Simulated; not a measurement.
# Zr4O11CBa4, r2SCAN: a self-consistent calculation at fixed positions

Program: an electronic-structure code (development build), plane waves with its own PAW datasets. The cell is a crystal's, with a point defect. It was generated, and needn't be a real material.

## Input

Lengths are in Å, energies in eV and positions fractional. Keys for the starting density, mixing and convergence are left out.

```yaml
crystal:
  lattice:
    - [4.22461012, 4.22461012, 0.0]
    - [-4.22461012, 4.22461012, 0.0]
    - [0.0, 0.0, 8.44922024]
  atoms:
    - { symbol: Zr, position: [0.0, 0.0, 0.0] }
    - { symbol: Zr, position: [0.0, 0.0, 0.5] }
    - { symbol: Zr, position: [0.5, 0.5, 0.0] }
    - { symbol: Zr, position: [0.5, 0.5, 0.5] }
    - { symbol: O, position: [0.25, 0.75, 0.0] }
    - { symbol: O, position: [0.25, 0.75, 0.5] }
    - { symbol: O, position: [0.75, 0.25, 0.0] }
    - { symbol: O, position: [0.75, 0.25, 0.5] }
    - { symbol: O, position: [0.25, 0.25, 0.0] }
    - { symbol: O, position: [0.25, 0.25, 0.5] }
    - { symbol: O, position: [0.75, 0.75, 0.0] }
    - { symbol: O, position: [0.75, 0.75, 0.5] }
    - { symbol: O, position: [0.0, 0.0, 0.25] }
    - { symbol: O, position: [0.0, 0.0, 0.75] }
    - { symbol: O, position: [0.5, 0.5, 0.25] }
    - { symbol: C, position: [0.5, 0.5, 0.75], spin: 1.0 }
    - { symbol: Ba, position: [0.5, 0.0, 0.25] }
    - { symbol: Ba, position: [0.5, 0.0, 0.75] }
    - { symbol: Ba, position: [0.0, 0.5, 0.25] }
    - { symbol: Ba, position: [0.0, 0.5, 0.75] }
kpoints:
  mp_grid: { grid: [3, 3, 2], shift: [0.5, 0.5, 0.5] }
magnetization:
  spin_polarized: true
scf:
  occupations: { method: gaussian, width: 0.0372 }
hamiltonian:
  pseudopotentials: { kind: paw }
  xc: r2scan
basis:
  ecutwfc: 500
total_charge: -1
```

## Result

- Free energy: -47166.6063 eV per cell, -2358.3303 eV per atom (its zero depends on the PAW datasets)
- Energy extrapolated to zero smearing: -47166.6051 eV per cell
- Valence electrons: 159
- k-points at the start of the run: 9 (the crystal's symmetry wasn't imposed)
- Spin: collinear
- Total spin moment of the cell: about 1.0 μB

Electrons near each atom are the smooth valence density's integral over a sphere (radii in Å: Zr 1.40, O 0.95, C 1.06, Ba 1.40). The spheres may overlap, only waves up to 11 Å⁻¹ are summed, and the values aren't ionic charges. The spin moments are the program's own, from other spheres that don't overlap.

| Atom | Electrons | Spin moment, μB |
|---|---|---|
| Zr 1 | 10.36 | 0.00 |
| Zr 2 | 10.36 | 0.00 |
| Zr 3 | 10.50 | 0.01 |
| Zr 4 | 10.50 | 0.01 |
| O 5 | 5.76 | 0.02 |
| O 6 | 5.76 | 0.02 |
| O 7 | 5.76 | 0.02 |
| O 8 | 5.76 | 0.02 |
| O 9 | 5.76 | 0.01 |
| O 10 | 5.76 | 0.01 |
| O 11 | 5.76 | 0.01 |
| O 12 | 5.76 | 0.01 |
| O 13 | 5.76 | 0.00 |
| O 14 | 5.76 | 0.00 |
| O 15 | 5.77 | 0.00 |
| C 16 | 3.83 | 0.47 |
| Ba 17 | 7.37 | 0.00 |
| Ba 18 | 7.40 | 0.02 |
| Ba 19 | 7.37 | 0.00 |
| Ba 20 | 7.40 | 0.02 |

Long-wave Fourier components of the smooth valence density, as its integral over the cell times exp(-iG·r), in electrons:

| h k l | d, Å | Re | Im |
|---|---|---|---|
| 0 0 1 | 8.449 | 0.00 | -1.90 |
| 0 1 0 | 5.974 | 1.83 | 0.00 |
| 1 0 0 | 5.974 | 1.83 | 0.00 |
| 0 1 1 | 4.878 | 0.00 | 1.96 |
| 0 1 -1 | 4.878 | 0.00 | -1.96 |
| 1 0 1 | 4.878 | 0.00 | 1.96 |
| 1 0 -1 | 4.878 | 0.00 | -1.96 |
| 0 0 2 | 4.225 | 33.0 | 0.00 |
| 1 1 0 | 4.225 | 29.0 | 0.00 |
| 1 -1 0 | 4.225 | 29.2 | 0.00 |
| 1 1 1 | 3.779 | 0.00 | -2.10 |
| 1 1 -1 | 3.779 | 0.00 | 2.10 |
| 1 -1 1 | 3.779 | 0.00 | -2.01 |
| 1 -1 -1 | 3.779 | 0.00 | 2.01 |

This state isn't known to be the ground state.
